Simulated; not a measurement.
# O4Na2Cu2, PBE +U: a self-consistent calculation at fixed positions

Program: an electronic-structure code (development build), plane waves with its own PAW datasets. The cell matches entry 1527508 of the Crystallography Open Database, at 1.024 times its volume per atom.

## Input

Lengths are in Å, energies in eV and positions fractional. Keys for the starting density, mixing and convergence are left out.

```yaml
crystal:
  lattice:
    - [2.77027339, 0.0, 0.0]
    - [-8.311546, 10.57728285, 0.0]
    - [-1.38662869, -0.0338421, 3.20259935]
  atoms:
    - { symbol: O, position: [0.805, 0.115, 0.92] }
    - { symbol: O, position: [0.805, 0.615, 0.92] }
    - { symbol: O, position: [0.195, 0.385, 0.08] }
    - { symbol: O, position: [0.195, 0.885, 0.08] }
    - { symbol: Na, position: [0.5, 0.25, 0.5] }
    - { symbol: Na, position: [0.5, 0.75, 0.5] }
    - { symbol: Cu, position: [0.0, 0.0, 0.0] }
    - { symbol: Cu, position: [0.0, 0.5, 0.0] }
kpoints:
  mp_grid: { grid: [9, 2, 6], shift: [0.5, 0.5, 0.0] }
magnetization:
  spin_polarized: true
scf:
  occupations: { method: fermi_dirac }
hamiltonian:
  pseudopotentials: { kind: paw }
  xc: pbe
  hubbard:
    projectors: all-electron-ortho-atomic
    sites:
      - { species: Cu, l: d, u_eff: 4.63 }
      - { species: O, l: p, u_eff: 4.74 }
basis:
  ecutwfc: 420
```

## Result

- Free energy: -18481.3893 eV per cell, -2310.1737 eV per atom (its zero depends on the PAW datasets)
- Energy extrapolated to zero smearing: -18481.3891 eV per cell
- Valence electrons: 80
- k-points at the start of the run: 54
- Spin: collinear, with every site's spin moment under 0.01 μB

Electrons near each atom are the smooth valence density's integral over a sphere (radii in Å: O 0.95, Na 1.40, Cu 1.40). The spheres may overlap, only waves up to 11 Å⁻¹ are summed, and the values aren't ionic charges.

| Atom | Electrons |
|---|---|
| O 1 | 5.66 |
| O 2 | 5.66 |
| O 3 | 5.66 |
| O 4 | 5.66 |
| Na 5 | 8.44 |
| Na 6 | 8.44 |
| Cu 7 | 19.53 |
| Cu 8 | 19.53 |

Long-wave Fourier components of the smooth valence density, as its integral over the cell times exp(-iG·r), in electrons:

| h k l | d, Å | Re | Im |
|---|---|---|---|
| 0 2 0 | 5.288 | 21.0 | 0.00 |
| 0 0 1 | 3.203 | 32.2 | 0.00 |
| 0 2 -1 | 2.752 | 34.1 | 0.00 |
| 0 2 1 | 2.727 | 50.0 | 0.00 |
| 0 4 0 | 2.644 | 23.6 | 0.00 |
| 1 -2 -1 | 2.475 | 5.16 | 0.00 |
| 1 -4 0 | 2.474 | 5.16 | 0.00 |
| 1 -4 -1 | 2.470 | 24.5 | 0.00 |
| 1 -2 0 | 2.469 | 24.5 | 0.00 |
| 1 0 -1 | 2.067 | 43.9 | 0.00 |
| 1 -6 0 | 2.066 | 43.9 | 0.00 |
| 1 -6 -1 | 2.058 | 16.6 | 0.00 |
| 1 0 0 | 2.058 | 16.6 | 0.00 |
| 0 4 -1 | 2.050 | 0.26 | 0.00 |

This state isn't known to be the ground state.
